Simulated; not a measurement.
# K2Br6Os, r2SCAN: a self-consistent calculation at fixed positions

Program: an electronic-structure code (development build), plane waves with its own PAW datasets. The cell is a crystal's, with a point defect. It was generated, and needn't be a real material.

## Input

Lengths are in Å, energies in eV and positions fractional. Keys for the starting density, mixing and convergence are left out.

```yaml
crystal:
  lattice:
    - [-0.006908, 5.182025, 5.198392]
    - [5.208929, -0.007813, 5.199297]
    - [5.223518, 5.19752, -0.022402]
  atoms:
    - { symbol: K, position: [0.231255, 0.257959, 0.2364] }
    - { symbol: K, position: [0.758816, 0.766672, 0.748342] }
    - { symbol: Br, position: [0.01482, 0.991318, 0.971144] }
    - { symbol: Br, position: [0.734769, 0.256007, 0.213068] }
    - { symbol: Br, position: [0.286587, 0.768376, 0.223639] }
    - { symbol: Br, position: [0.250298, 0.77757, 0.748302] }
    - { symbol: Br, position: [0.734269, 0.247922, 0.78621] }
    - { symbol: Os, position: [0.244328, 0.235036, 0.759882] }
    - { symbol: Br, position: [0.752544, 0.781398, 0.244902] }
kpoints:
  mp_grid: { grid: [3, 3, 3], shift: [0.5, 0.0, 0.5] }
magnetization:
  spin_polarized: false
scf:
  occupations: { method: gaussian, width: 0.1085 }
  lower_state_search: "off"
hamiltonian:
  pseudopotentials: { kind: paw }
  xc: r2scan
basis:
  ecutwfc: 500
```

## Result

- Free energy: -31236.4843 eV per cell, -3470.7205 eV per atom (its zero depends on the PAW datasets)
- Energy extrapolated to zero smearing: -31236.4653 eV per cell
- Valence electrons: 76
- k-points at the start of the run: 14
- Spin: not polarised

Electrons near each atom are the smooth valence density's integral over a sphere (radii in Å: K 1.40, Br 1.40, Os 1.40). The spheres may overlap, only waves up to 11 Å⁻¹ are summed, and the values aren't ionic charges.

| Atom | Electrons |
|---|---|
| K 1 | 7.79 |
| K 2 | 7.79 |
| Br 3 | 6.32 |
| Br 4 | 6.03 |
| Br 5 | 6.01 |
| Br 6 | 6.14 |
| Br 7 | 6.08 |
| Os 8 | 14.38 |
| Br 9 | 6.16 |

Long-wave Fourier components of the smooth valence density, as the integral over the cell of the density times exp(-iG·r), in electrons:

| h k l | d, Å | Re | Im |
|---|---|---|---|
| 0 0 1 | 6.034 | 10.4 | 8.86 |
| 0 1 0 | 6.011 | 9.67 | -7.96 |
| 1 0 0 | 6.010 | 4.82 | -8.25 |
| 1 1 1 | 5.999 | 7.19 | -7.23 |
| 0 1 1 | 5.220 | 9.12 | 0.10 |
| 1 1 0 | 5.210 | -6.72 | -2.05 |
| 1 0 1 | 5.194 | 8.99 | 1.80 |
| 1 0 -1 | 3.695 | -0.13 | -1.92 |
| 0 1 -1 | 3.687 | 0.60 | -4.45 |
| 1 1 2 | 3.684 | 14.8 | 1.21 |
| 1 2 1 | 3.680 | 0.86 | -1.82 |
| 1 -1 0 | 3.679 | 14.3 | -0.30 |
| 2 1 1 | 3.670 | 0.23 | 2.47 |
| 0 1 2 | 3.152 | 1.65 | 7.03 |

This state isn't known to be the ground state.
